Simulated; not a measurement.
# Pd3Ca3Li3, PBE: a self-consistent calculation at fixed positions

Program: an electronic-structure code (development build), plane waves with its own PAW datasets. The cell is a known structure type with other elements put in, at an estimated volume. It was generated, and needn't be a real material.

## Input

Lengths are in Å, energies in eV and positions fractional. Keys for the starting density, mixing and convergence are left out.

```yaml
crystal:
  lattice:
    - [7.060866, 0.0, 0.0]
    - [-3.530433, 6.11489, 0.0]
    - [0.0, 0.0, 3.494881]
  atoms:
    - { symbol: Pd, position: [0.3333, 0.6667, 0.0] }
    - { symbol: Pd, position: [0.6667, 0.3333, 0.0] }
    - { symbol: Ca, position: [0.605, 0.0, 0.5] }
    - { symbol: Ca, position: [0.395, 0.395, 0.5] }
    - { symbol: Ca, position: [0.0, 0.605, 0.5] }
    - { symbol: Li, position: [0.26, 0.0, 0.0] }
    - { symbol: Li, position: [0.74, 0.74, 0.0] }
    - { symbol: Li, position: [0.0, 0.26, 0.0] }
    - { symbol: Pd, position: [0.0, 0.0, 0.5] }
kpoints:
  mp_grid: { grid: [3, 3, 5], shift: [0.0, 0.0, 0.5] }
magnetization:
  spin_polarized: false
scf:
  occupations: { method: gaussian, width: 0.0252 }
  lower_state_search: "off"
hamiltonian:
  pseudopotentials: { kind: paw }
  xc: pbe
basis:
  ecutwfc: 420
```

## Result

- Free energy: -26985.6793 eV per cell, -2998.4088 eV per atom (its zero depends on the PAW datasets)
- Energy extrapolated to zero smearing: -26985.6780 eV per cell
- Valence electrons: 93
- k-points at the start of the run: 12
- Spin: not polarised

Electrons near each atom are the smooth valence density's integral over a sphere (radii in Å: Pd 1.40, Ca 1.40, Li 1.40). The spheres may overlap, only waves up to 11 Å⁻¹ are summed, and the values aren't ionic charges.

| Atom | Electrons |
|---|---|
| Pd 1 | 17.45 |
| Pd 2 | 17.45 |
| Ca 3 | 8.72 |
| Ca 4 | 8.72 |
| Ca 5 | 8.72 |
| Li 6 | 3.04 |
| Li 7 | 3.04 |
| Li 8 | 3.04 |
| Pd 9 | 17.39 |

Long-wave Fourier components of the smooth valence density, as its integral over the cell times exp(-iG·r), in electrons:

| h k l | d, Å | Re | Im |
|---|---|---|---|
| 0 1 0 | 6.115 | -2.59 | 0.00 |
| 1 0 0 | 6.115 | -2.59 | 0.00 |
| 1 -1 0 | 6.115 | -2.61 | 0.00 |
| 1 1 0 | 3.530 | 28.6 | 9.66 |
| 1 -2 0 | 3.530 | 28.6 | 9.66 |
| 2 -1 0 | 3.530 | 28.6 | -9.66 |
| 0 0 1 | 3.495 | 0.18 | 0.00 |
| 0 2 0 | 3.057 | 6.74 | 0.00 |
| 2 0 0 | 3.057 | 6.74 | 0.00 |
| 2 -2 0 | 3.057 | 6.77 | 0.00 |
| 0 1 1 | 3.034 | -18.6 | 0.00 |
| 0 1 -1 | 3.034 | -18.6 | 0.00 |
| 1 0 1 | 3.034 | -18.6 | 0.00 |
| 1 0 -1 | 3.034 | -18.6 | 0.00 |

This state isn't known to be the ground state.
